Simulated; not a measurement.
# Pr2Hg2, PBE +U: a self-consistent calculation at fixed positions

Program: an electronic-structure code (development build), plane waves with its own PAW datasets. The cell is strained, with displaced atoms. It was generated, and needn't be a real material.

## Input

Lengths are in Å, energies in eV and positions fractional. Keys for the starting density, mixing and convergence are left out.

```yaml
crystal:
  lattice:
    - [7.757736, -0.005291, -0.14766]
    - [-0.002646, 3.913686, -0.052996]
    - [-0.07383, -0.052996, 3.927354]
  atoms:
    - { symbol: Pr, position: [0.25233, 0.460838, 0.597613], spin: 2.0 }
    - { symbol: Pr, position: [0.752108, 0.600591, 0.522695], spin: -2.0 }
    - { symbol: Hg, position: [0.033996, 0.941936, 0.941533] }
    - { symbol: Hg, position: [0.455144, 0.960434, 0.058158] }
kpoints:
  mp_grid: { grid: [3, 5, 5], shift: [0.5, 0.5, 0.0] }
magnetization:
  spin_polarized: true
scf:
  occupations: { method: fermi_dirac }
hamiltonian:
  pseudopotentials: { kind: paw }
  xc: pbe
  hubbard:
    projectors: all-electron-ortho-atomic
    sites: [{ species: Pr, l: f, u_eff: 3.12 }]
basis:
  ecutwfc: 420
```

## Result

- Free energy: -41496.1203 eV per cell, -10374.0301 eV per atom (its zero depends on the PAW datasets)
- Energy extrapolated to zero smearing: -41496.0470 eV per cell
- Valence electrons: 66
- k-points at the start of the run: 38
- Spin: collinear
- Total spin moment of the cell: about -0.3 μB

Electrons near each atom are the smooth valence density's integral over a sphere (radii in Å: Pr 1.40, Hg 1.40). The spheres may overlap, only waves up to 11 Å⁻¹ are summed, and the values aren't ionic charges. The spin moments are the program's own, from other spheres that don't overlap.

| Atom | Electrons | Spin moment, μB |
|---|---|---|
| Pr 1 | 10.44 | 2.07 |
| Pr 2 | 10.35 | -2.26 |
| Hg 3 | 18.71 | 0.00 |
| Hg 4 | 18.67 | 0.01 |

Long-wave Fourier components of the smooth valence density, as its integral over the cell times exp(-iG·r), in electrons:

| h k l | d, Å | Re | Im |
|---|---|---|---|
| 1 0 0 | 7.754 | 0.30 | -9.10 |
| 0 0 1 | 3.924 | 14.4 | 5.54 |
| 0 1 0 | 3.913 | 15.1 | 11.7 |
| 2 0 0 | 3.877 | 11.2 | 2.22 |
| 1 0 -1 | 3.556 | -2.48 | -17.5 |
| 1 -1 0 | 3.496 | 3.37 | -7.08 |
| 1 1 0 | 3.490 | -3.83 | -3.75 |
| 1 0 1 | 3.449 | 2.76 | 2.15 |
| 2 0 -1 | 2.812 | 24.5 | 4.39 |
| 0 1 -1 | 2.809 | 29.1 | 8.13 |
| 2 -1 0 | 2.757 | 27.8 | -3.19 |
| 2 1 0 | 2.751 | 28.0 | 5.71 |
| 0 1 1 | 2.734 | 27.8 | 1.22 |
| 2 0 1 | 2.707 | 31.0 | -2.08 |

A later search on this cell and these settings reached a lower state, so the state above isn't the ground state. An open f shell has many self-consistent states, and a run often ends in a higher one.
